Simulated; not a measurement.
# MgAlF5, RPBE: a self-consistent calculation at fixed positions

Program: an electronic-structure code (development build), plane waves with its own PAW datasets. The cell is a slab in vacuum. It was generated, and needn't be a real material.

## Input

Lengths are in Å, energies in eV and positions fractional. Keys for the starting density, mixing and convergence are left out.

```yaml
crystal:
  lattice:
    - [6.660816, 0.0, 0.0]
    - [0.548911, 4.840951, 0.0]
    - [0.0, 0.0, 18.78630166]
  atoms:
    - { symbol: Mg, position: [0.12409, 0.060554, 0.49071772] }
    - { symbol: Al, position: [0.821754, 0.628603, 0.54754266] }
    - { symbol: F, position: [0.316195, 0.762527, 0.45245734] }
    - { symbol: F, position: [0.970192, 0.328572, 0.51514083] }
    - { symbol: F, position: [0.624826, 0.543267, 0.49118069] }
    - { symbol: F, position: [0.9025, 0.832266, 0.47737301] }
    - { symbol: F, position: [0.38186, 0.275198, 0.49709655] }
kpoints:
  mp_grid: { grid: [3, 4, 1], shift: [0.0, 0.0, 0.0] }
magnetization:
  spin_polarized: false
scf:
  occupations: { method: gaussian, width: 0.0327 }
  lower_state_search: "off"
hamiltonian:
  pseudopotentials: { kind: paw }
  xc: rpbe
efield:
  axis: 3
  dipole_correction: true
  amplitude: -0.268
basis:
  ecutwfc: 420
```

## Result

- Free energy: -6519.0846 eV per cell, -931.2978 eV per atom (its zero depends on the PAW datasets)
- Energy extrapolated to zero smearing: -6519.0819 eV per cell
- Valence electrons: 48
- k-points at the start of the run: 7
- Spin: not polarised

Electrons near each atom are the smooth valence density's integral over a sphere (radii in Å: Mg 1.40, Al 1.40, F 0.96). The spheres may overlap, only waves up to 11 Å⁻¹ are summed, and the values aren't ionic charges.

| Atom | Electrons |
|---|---|
| Mg 1 | 10.39 |
| Al 2 | 3.31 |
| F 3 | 6.56 |
| F 4 | 6.87 |
| F 5 | 6.67 |
| F 6 | 6.75 |
| F 7 | 6.54 |

Long-wave Fourier components of the smooth valence density, as its integral over the cell times exp(-iG·r), in electrons:

| h k l | d, Å | Re | Im |
|---|---|---|---|
| 0 0 1 | 18.786 | -47.0 | -2.78 |
| 0 0 2 | 9.393 | 44.1 | 5.46 |
| 1 0 0 | 6.618 | 6.43 | -5.42 |
| 0 0 3 | 6.262 | -39.9 | -7.83 |
| 1 0 1 | 6.242 | -8.37 | 6.16 |
| 1 0 -1 | 6.242 | -4.36 | 4.37 |
| 1 0 2 | 5.410 | 9.83 | -6.40 |
| 1 0 -2 | 5.410 | 2.57 | -3.18 |
| 0 1 0 | 4.841 | 0.05 | -0.40 |
| 0 0 4 | 4.697 | 35.0 | 9.64 |
| 0 1 1 | 4.688 | 2.75 | -0.43 |
| 0 1 -1 | 4.688 | -2.92 | 2.02 |
| 1 0 3 | 4.549 | -10.6 | 6.02 |
| 1 0 -3 | 4.549 | -1.35 | 1.96 |

This state isn't known to be the ground state.
